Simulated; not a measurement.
# NbBeF6, a composed functional: a self-consistent calculation at fixed positions

Program: an electronic-structure code (development build), plane waves with its own PAW datasets. The cell is a known structure type with other elements put in, at an estimated volume. It was generated, and needn't be a real material.

## Input

Lengths are in Å, energies in eV and positions fractional. Keys for the starting density, mixing and convergence are left out.

```yaml
crystal:
  lattice:
    - [0.0, 5.513851, 0.0]
    - [5.513851, 0.0, 0.0]
    - [2.756926, 2.756926, -4.206399]
  atoms:
    - { symbol: Nb, position: [0.0, 0.0, 0.0] }
    - { symbol: Be, position: [0.5, 0.5, 0.0] }
    - { symbol: F, position: [0.244, 0.244, 0.0] }
    - { symbol: F, position: [0.244, 0.756, 0.0] }
    - { symbol: F, position: [0.756, 0.756, 0.0] }
    - { symbol: F, position: [0.756, 0.244, 0.0] }
    - { symbol: F, position: [0.216, 0.216, 0.568] }
    - { symbol: F, position: [0.784, 0.784, 0.432] }
kpoints:
  mp_grid: { grid: [4, 4, 4], shift: [0.0, 0.0, 0.5] }
magnetization:
  spin_polarized: false
scf:
  occupations: { method: fermi_dirac }
  lower_state_search: "off"
hamiltonian:
  pseudopotentials: { kind: paw }
  xc: { exchange: pbe, correlation: lyp }
basis:
  ecutwfc: 420
```

## Result

- Free energy: -9503.5743 eV per cell, -1187.9468 eV per atom (its zero depends on the PAW datasets)
- Energy extrapolated to zero smearing: -9503.4605 eV per cell
- Valence electrons: 57
- k-points at the start of the run: 11
- Spin: not polarised

Electrons near each atom are the smooth valence density's integral over a sphere (radii in Å: Nb 1.40, Be 1.31, F 0.96). The spheres may overlap, only waves up to 11 Å⁻¹ are summed, and the values aren't ionic charges.

| Atom | Electrons |
|---|---|
| Nb 1 | 12.86 |
| Be 2 | 1.24 |
| F 3 | 6.76 |
| F 4 | 6.76 |
| F 5 | 6.76 |
| F 6 | 6.76 |
| F 7 | 6.78 |
| F 8 | 6.78 |

Long-wave Fourier components of the smooth valence density, as its integral over the cell times exp(-iG·r), in electrons:

| h k l | d, Å | Re | Im |
|---|---|---|---|
| 0 1 0 | 4.612 | 12.1 | 0.00 |
| 0 1 1 | 4.612 | 12.1 | 0.00 |
| 1 0 0 | 4.612 | 12.1 | 0.00 |
| 1 0 1 | 4.612 | 12.1 | 0.00 |
| 0 0 1 | 4.206 | 23.0 | 0.00 |
| 1 1 1 | 3.899 | 21.0 | 0.00 |
| 1 -1 0 | 3.899 | 21.0 | 0.00 |
| 1 1 2 | 2.860 | -3.14 | 0.00 |
| 1 1 0 | 2.860 | -3.14 | 0.00 |
| 1 -1 1 | 2.860 | -3.14 | 0.00 |
| 1 -1 -1 | 2.860 | -3.14 | 0.00 |
| 0 2 1 | 2.757 | -4.18 | 0.00 |
| 2 0 1 | 2.757 | -4.18 | 0.00 |
| 0 1 2 | 2.500 | 0.18 | 0.00 |

This state isn't known to be the ground state.
